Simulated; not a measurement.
# H3CuK, LDA: a self-consistent calculation at fixed positions

Program: an electronic-structure code (development build), plane waves with its own PAW datasets. The cell is a known structure type with other elements put in, at an estimated volume. It was generated, and needn't be a real material.

## Input

Lengths are in Å, energies in eV and positions fractional. Keys for the starting density, mixing and convergence are left out.

```yaml
crystal:
  lattice:
    - [4.00205677, 0.0, 0.0]
    - [0.0, 4.00205677, 0.0]
    - [0.0, 0.0, 4.00205677]
  atoms:
    - { symbol: H, position: [0.0, 0.5, 0.5] }
    - { symbol: H, position: [0.5, 0.0, 0.5] }
    - { symbol: H, position: [0.5, 0.5, 0.0] }
    - { symbol: Cu, position: [0.5, 0.5, 0.5] }
    - { symbol: K, position: [0.0, 0.0, 0.0] }
kpoints:
  mp_grid: { grid: [5, 5, 5], shift: [0.0, 0.0, 0.0] }
magnetization:
  spin_polarized: false
scf:
  occupations: { method: fermi_dirac }
  lower_state_search: "off"
hamiltonian:
  pseudopotentials: { kind: paw }
  xc: lda
basis:
  ecutwfc: 420
```

## Result

- Free energy: -8098.2580 eV per cell, -1619.6516 eV per atom (its zero depends on the PAW datasets)
- Energy extrapolated to zero smearing: -8098.2319 eV per cell
- Valence electrons: 31
- k-points at the start of the run: 10
- Spin: not polarised

Electrons near each atom are the smooth valence density's integral over a sphere (radii in Å: H 0.66, Cu 1.40, K 1.40). The spheres may overlap, only waves up to 11 Å⁻¹ are summed, and the values aren't ionic charges.

| Atom | Electrons |
|---|---|
| H 1 | 0.55 |
| H 2 | 0.55 |
| H 3 | 0.55 |
| Cu 4 | 18.25 |
| K 5 | 7.79 |

Long-wave Fourier components of the smooth valence density, as its integral over the cell times exp(-iG·r), in electrons:

| h k l | d, Å | Re | Im |
|---|---|---|---|
| 0 0 1 | 4.002 | -10.7 | 0.00 |
| 0 1 0 | 4.002 | -10.7 | 0.00 |
| 1 0 0 | 4.002 | -10.7 | 0.00 |
| 0 1 1 | 2.830 | 18.2 | 0.00 |
| 0 1 -1 | 2.830 | 18.2 | 0.00 |
| 1 0 1 | 2.830 | 18.2 | 0.00 |
| 1 0 -1 | 2.830 | 18.2 | 0.00 |
| 1 1 0 | 2.830 | 18.2 | 0.00 |
| 1 -1 0 | 2.830 | 18.2 | 0.00 |
| 1 1 1 | 2.311 | -7.34 | 0.00 |
| 1 1 -1 | 2.311 | -7.34 | 0.00 |
| 1 -1 1 | 2.311 | -7.34 | 0.00 |
| 1 -1 -1 | 2.311 | -7.34 | 0.00 |
| 0 0 2 | 2.001 | 15.5 | 0.00 |

This state isn't known to be the ground state.
